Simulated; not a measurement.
# TbO2, r2SCAN: a self-consistent calculation at fixed positions

Program: an electronic-structure code (development build), plane waves with its own PAW datasets. The cell is a known structure type with other elements put in, at an estimated volume. It was generated, and needn't be a real material.

## Input

Lengths are in Å, energies in eV and positions fractional. Keys for the starting density, mixing and convergence are left out.

```yaml
crystal:
  lattice:
    - [0.0, 2.55873328, 2.55873328]
    - [2.55873328, 0.0, 2.55873328]
    - [2.55873328, 2.55873328, 0.0]
  atoms:
    - { symbol: Tb, position: [0.0, 0.0, 0.0], spin: 7.0 }
    - { symbol: O, position: [0.25, 0.25, 0.25] }
    - { symbol: O, position: [0.75, 0.75, 0.75] }
kpoints:
  mp_grid: { grid: [6, 6, 6], shift: [0.0, 0.0, 0.0] }
magnetization:
  spin_polarized: true
scf:
  occupations: { method: fermi_dirac, width: 0.0361 }
hamiltonian:
  pseudopotentials: { kind: paw }
  xc: r2scan
basis:
  ecutwfc: 500
```

## Result

- Free energy: -11098.8490 eV per cell, -3699.6163 eV per atom (its zero depends on the PAW datasets)
- Energy extrapolated to zero smearing: -11098.8490 eV per cell
- Valence electrons: 31
- k-points at the start of the run: 16
- Spin: collinear
- Total spin moment of the cell: about 7.0 μB

Electrons near each atom are the smooth valence density's integral over a sphere (radii in Å: Tb 1.40, O 0.95). The spheres may overlap, only waves up to 11 Å⁻¹ are summed, and the values aren't ionic charges. The spin moments are the program's own, from other spheres that don't overlap.

| Atom | Electrons | Spin moment, μB |
|---|---|---|
| Tb 1 | 17.03 | 6.43 |
| O 2 | 5.82 | 0.25 |
| O 3 | 5.82 | 0.25 |

Long-wave Fourier components of the smooth valence density, as its integral over the cell times exp(-iG·r), in electrons:

| h k l | d, Å | Re | Im |
|---|---|---|---|
| 0 0 1 | 2.955 | 11.3 | 0.00 |
| 0 1 0 | 2.955 | 11.3 | 0.00 |
| 1 0 0 | 2.955 | 11.3 | 0.00 |
| 1 1 1 | 2.955 | 11.3 | 0.00 |
| 0 1 1 | 2.559 | 1.77 | 0.00 |
| 1 0 1 | 2.559 | 1.77 | 0.00 |
| 1 1 0 | 2.559 | 1.77 | 0.00 |
| 0 1 -1 | 1.809 | 11.7 | 0.00 |
| 1 0 -1 | 1.809 | 11.7 | 0.00 |
| 1 1 2 | 1.809 | 11.7 | 0.00 |
| 1 2 1 | 1.809 | 11.7 | 0.00 |
| 1 -1 0 | 1.809 | 11.7 | 0.00 |
| 2 1 1 | 1.809 | 11.7 | 0.00 |
| 1 1 -1 | 1.543 | 4.75 | 0.00 |

This state isn't known to be the ground state. An open f shell has many self-consistent states, and a run often ends in a higher one.
